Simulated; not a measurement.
# Ag2InLa, a composed functional: a self-consistent calculation at fixed positions

Program: an electronic-structure code (development build), plane waves with its own PAW datasets. The cell matches entry 1509645 of the Crystallography Open Database, at 1.018 times its volume per atom.

## Input

Lengths are in Å, energies in eV and positions fractional. Keys for the starting density, mixing and convergence are left out.

```yaml
crystal:
  lattice:
    - [0.0, 3.599277, 3.599277]
    - [3.599277, 0.0, 3.599277]
    - [3.599277, 3.599277, 0.0]
  atoms:
    - { symbol: Ag, position: [0.25, 0.25, 0.25] }
    - { symbol: Ag, position: [0.75, 0.75, 0.75] }
    - { symbol: In, position: [0.0, 0.0, 0.0] }
    - { symbol: La, position: [0.5, 0.5, 0.5] }
kpoints:
  mp_grid: { grid: [3, 3, 3], shift: [0, 0, 0] }
magnetization:
  spin_polarized: false
scf:
  occupations: { method: fermi_dirac }
hamiltonian:
  pseudopotentials: { kind: paw }
  xc:
    exchange: pbe
    correlation: pbe
    exx: { coeff: 0.346, omega: 0.152 }
basis:
  ecutwfc: 420
```

## Result

The hybrid ran on the mesh above. Its free energy and density were then corrected to a 4×4×4 mesh, by adding the change that a PBE run showed between the two meshes.

- Free energy: -27051.3991 eV per cell, -6762.8498 eV per atom (its zero depends on the PAW datasets)
- Valence electrons: 62
- k-points at the start of the run: 4
- Spin: not polarised

Electrons near each atom are the smooth valence density's integral over a sphere (radii in Å: Ag 1.40, In 1.40, La 1.40). The spheres may overlap, only waves up to 11 Å⁻¹ are summed, and the values aren't ionic charges.

| Atom | Electrons |
|---|---|
| Ag 1 | 18.12 |
| Ag 2 | 18.12 |
| In 3 | 11.42 |
| La 4 | 8.17 |

Long-wave Fourier components of the smooth valence density, as its integral over the cell times exp(-iG·r), in electrons:

| h k l | d, Å | Re | Im |
|---|---|---|---|
| 0 1 0 | 4.156 | 3.44 | 0.00 |
| 1 0 0 | 4.156 | 3.44 | 0.00 |
| 0 0 1 | 4.156 | 3.44 | 0.00 |
| 1 1 1 | 4.156 | 3.44 | 0.00 |
| 1 1 0 | 3.599 | -14.5 | 0.00 |
| 0 1 1 | 3.599 | -14.5 | 0.00 |
| 1 0 1 | 3.599 | -14.5 | 0.00 |
| 1 -1 0 | 2.545 | 31.3 | 0.00 |
| 1 2 1 | 2.545 | 31.3 | 0.00 |
| 2 1 1 | 2.545 | 31.3 | 0.00 |
| 0 1 -1 | 2.545 | 31.3 | 0.00 |
| 1 0 -1 | 2.545 | 31.3 | 0.00 |
| 1 1 2 | 2.545 | 31.3 | 0.00 |
| 0 2 1 | 2.170 | 3.40 | 0.00 |

This state isn't known to be the ground state.
